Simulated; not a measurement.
# RuPu, PBE: a self-consistent calculation at fixed positions

Program: an electronic-structure code (development build), plane waves with its own PAW datasets. The cell matches entry 1522325 of the Crystallography Open Database, at 1.038 times its volume per atom.

## Input

Lengths are in Å, energies in eV and positions fractional. Keys for the starting density, mixing and convergence are left out.

```yaml
crystal:
  lattice:
    - [3.40605954, 0.0, 0.0]
    - [0.0, 3.40605954, 0.0]
    - [0.0, 0.0, 3.40605954]
  atoms:
    - { symbol: Ru, position: [0.5, 0.5, 0.5], spin: 2.0 }
    - { symbol: Pu, position: [0.0, 0.0, 0.0], spin: -5.0 }
kpoints:
  mp_grid: { grid: [5, 5, 5], shift: [0.0, 0.0, 0.0] }
magnetization:
  spin_polarized: true
scf:
  occupations: { method: fermi_dirac, width: 0.0387 }
hamiltonian:
  pseudopotentials: { kind: paw }
  xc: pbe
basis:
  ecutwfc: 420
```

## Result

- Free energy: -20950.7879 eV per cell, -10475.3939 eV per atom (its zero depends on the PAW datasets)
- Energy extrapolated to zero smearing: -20950.7757 eV per cell
- Valence electrons: 32
- k-points at the start of the run: 10
- Spin: collinear
- Total spin moment of the cell: about -4.2 μB

Electrons near each atom are the smooth valence density's integral over a sphere (radii in Å: Ru 1.40, Pu 1.40). The spheres may overlap, only waves up to 11 Å⁻¹ are summed, and the values aren't ionic charges. The spin moments are the program's own, from other spheres that don't overlap.

| Atom | Electrons | Spin moment, μB |
|---|---|---|
| Ru 1 | 15.16 | 0.83 |
| Pu 2 | 13.45 | -4.54 |

Long-wave Fourier components of the smooth valence density, as the integral over the cell of the density times exp(-iG·r), in electrons:

| h k l | d, Å | Re | Im |
|---|---|---|---|
| 0 0 1 | 3.406 | -2.10 | 0.00 |
| 0 1 0 | 3.406 | -2.10 | 0.00 |
| 1 0 0 | 3.406 | -2.10 | 0.00 |
| 0 1 1 | 2.408 | 12.8 | 0.00 |
| 0 1 -1 | 2.408 | 12.8 | 0.00 |
| 1 0 1 | 2.408 | 12.8 | 0.00 |
| 1 0 -1 | 2.408 | 12.8 | 0.00 |
| 1 1 0 | 2.408 | 12.8 | 0.00 |
| 1 -1 0 | 2.408 | 12.8 | 0.00 |
| 1 1 1 | 1.966 | -2.26 | 0.00 |
| 1 1 -1 | 1.966 | -2.26 | 0.00 |
| 1 -1 1 | 1.966 | -2.26 | 0.00 |
| 1 -1 -1 | 1.966 | -2.26 | 0.00 |
| 0 0 2 | 1.703 | 6.24 | 0.00 |

This state isn't known to be the ground state. An open f shell has many self-consistent states, and a run often ends in a higher one.
